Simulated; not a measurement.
# In3CsS, r2SCAN: a self-consistent calculation at fixed positions

Program: an electronic-structure code (development build), plane waves with its own PAW datasets. The cell is a known structure type with other elements put in, then strained and with its atoms displaced. It was generated, and needn't be a real material.

## Input

Lengths are in Å, energies in eV and positions fractional. Keys for the starting density, mixing and convergence are left out.

```yaml
crystal:
  lattice:
    - [3.88333, 2.247168, 3.286909]
    - [-3.877544, 2.230336, 3.291555]
    - [-0.011683, -4.475985, 3.288189]
  atoms:
    - { symbol: In, position: [0.480572, 0.978837, 0.483495] }
    - { symbol: In, position: [0.5608, 0.529334, 0.975304] }
    - { symbol: In, position: [0.982201, 0.546835, 0.527929] }
    - { symbol: Cs, position: [0.039534, 0.990884, 0.97092] }
    - { symbol: S, position: [0.540888, 0.560015, 0.574769] }
kpoints:
  mp_grid: { grid: [3, 3, 3], shift: [0.5, 0.0, 0.5] }
magnetization:
  spin_polarized: false
scf:
  occupations: { method: fermi_dirac }
  lower_state_search: "off"
hamiltonian:
  pseudopotentials: { kind: paw }
  xc: r2scan
basis:
  ecutwfc: 500
```

## Result

- Free energy: -23425.8556 eV per cell, -4685.1711 eV per atom (its zero depends on the PAW datasets)
- Energy extrapolated to zero smearing: -23425.7949 eV per cell
- Valence electrons: 54
- k-points at the start of the run: 14
- Spin: not polarised

Electrons near each atom are the smooth valence density's integral over a sphere (radii in Å: In 1.40, Cs 1.40, S 1.32). The spheres may overlap, only waves up to 11 Å⁻¹ are summed, and the values aren't ionic charges.

| Atom | Electrons |
|---|---|
| In 1 | 11.44 |
| In 2 | 11.57 |
| In 3 | 11.41 |
| Cs 4 | 6.70 |
| S 5 | 5.63 |

Long-wave Fourier components of the smooth valence density, as its integral over the cell times exp(-iG·r), in electrons:

| h k l | d, Å | Re | Im |
|---|---|---|---|
| 1 0 0 | 5.559 | -8.59 | 3.54 |
| 0 0 1 | 5.550 | -8.86 | 5.58 |
| 0 1 0 | 5.550 | -8.52 | 8.58 |
| 0 1 1 | 3.981 | -3.04 | -7.81 |
| 1 1 0 | 3.976 | -2.64 | -8.73 |
| 1 0 1 | 3.972 | -1.73 | 2.08 |
| 1 0 -1 | 3.885 | 0.18 | 1.22 |
| 1 -1 0 | 3.880 | -0.57 | -6.26 |
| 0 1 -1 | 3.870 | -0.60 | 1.50 |
| 1 1 1 | 3.289 | 24.9 | -0.60 |
| 1 -1 -1 | 3.187 | 22.5 | -2.47 |
| 1 1 -1 | 3.179 | 21.8 | -4.87 |
| 1 -1 1 | 3.174 | 23.9 | 2.84 |
| 2 0 0 | 2.779 | 23.0 | -4.07 |

This state isn't known to be the ground state.
